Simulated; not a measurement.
# MnHo6Er2, PBE +U: a self-consistent calculation at fixed positions

Program: an electronic-structure code (development build), plane waves with its own PAW datasets. The cell is a known structure type with other elements put in, at an estimated volume. It was generated, and needn't be a real material.

## Input

Lengths are in Å, energies in eV and positions fractional. Keys for the starting density, mixing and convergence are left out.

```yaml
crystal:
  lattice:
    - [7.9858424, 0.0, 0.0]
    - [-3.9929207, 6.91594594, 0.0]
    - [0.0, 0.0, 4.04494141]
  atoms:
    - { symbol: Mn, position: [0.0, 0.0, 0.5], spin: 4.5 }
    - { symbol: Ho, position: [0.235, 0.0, 0.0], spin: -4.0 }
    - { symbol: Ho, position: [0.765, 0.765, 0.0], spin: 4.0 }
    - { symbol: Ho, position: [0.0, 0.235, 0.0], spin: -4.0 }
    - { symbol: Ho, position: [0.601, 0.0, 0.5], spin: 4.0 }
    - { symbol: Ho, position: [0.399, 0.399, 0.5], spin: -4.0 }
    - { symbol: Ho, position: [0.0, 0.601, 0.5], spin: 4.0 }
    - { symbol: Er, position: [0.3333, 0.6667, 0.0], spin: -3.0 }
    - { symbol: Er, position: [0.6667, 0.3333, 0.0], spin: 3.0 }
kpoints:
  mp_grid: { grid: [3, 3, 5], shift: [0.0, 0.0, 0.0] }
magnetization:
  spin_polarized: true
scf:
  occupations: { method: gaussian, width: 0.2185 }
hamiltonian:
  pseudopotentials: { kind: paw }
  xc: pbe
  hubbard:
    projectors: all-electron-ortho-atomic
    sites:
      - { species: Er, l: f, u: 5.61, j: 0.44 }
      - { species: Ho, l: f, u: 3.21, j: 0.64 }
      - { species: Mn, l: d, u: 6.61, j: 0.68 }
basis:
  ecutwfc: 420
```

## Result

- Free energy: -95985.0409 eV per cell, -10665.0045 eV per atom (its zero depends on the PAW datasets)
- Energy extrapolated to zero smearing: -95984.8758 eV per cell
- Valence electrons: 185
- k-points at the start of the run: 23 (the crystal's symmetry wasn't imposed)
- Spin: collinear
- Total spin moment of the cell: about 3.6 μB

Electrons near each atom are the smooth valence density's integral over a sphere (radii in Å: Mn 1.40, Ho 1.40, Er 1.40). The spheres may overlap, only waves up to 11 Å⁻¹ are summed, and the values aren't ionic charges. The spin moments are the program's own, from other spheres that don't overlap.

| Atom | Electrons | Spin moment, μB |
|---|---|---|
| Mn 1 | 14.40 | 4.24 |
| Ho 2 | 19.04 | -4.10 |
| Ho 3 | 19.03 | 3.90 |
| Ho 4 | 19.04 | -4.10 |
| Ho 5 | 18.89 | 4.00 |
| Ho 6 | 18.89 | -4.09 |
| Ho 7 | 18.89 | 4.00 |
| Er 8 | 20.10 | -3.07 |
| Er 9 | 20.10 | 3.16 |

Long-wave Fourier components of the smooth valence density, as its integral over the cell times exp(-iG·r), in electrons:

| h k l | d, Å | Re | Im |
|---|---|---|---|
| 0 1 0 | 6.916 | 4.83 | 0.00 |
| 1 0 0 | 6.916 | 4.83 | 0.00 |
| 1 -1 0 | 6.916 | 4.80 | 0.00 |
| 0 0 1 | 4.045 | 21.9 | -0.01 |
| 1 1 0 | 3.993 | 12.2 | 5.29 |
| 1 -2 0 | 3.993 | 12.2 | 5.31 |
| 2 -1 0 | 3.993 | 12.2 | -5.30 |
| 0 1 1 | 3.492 | -0.30 | 0.00 |
| 0 1 -1 | 3.492 | -0.31 | 0.00 |
| 1 0 1 | 3.492 | -0.31 | 0.00 |
| 1 0 -1 | 3.492 | -0.31 | 0.00 |
| 1 -1 1 | 3.492 | -0.33 | 0.00 |
| 1 -1 -1 | 3.492 | -0.33 | 0.00 |
| 0 2 0 | 3.458 | 4.74 | -0.01 |

This state isn't known to be the ground state. An open f shell has many self-consistent states, and a run often ends in a higher one.
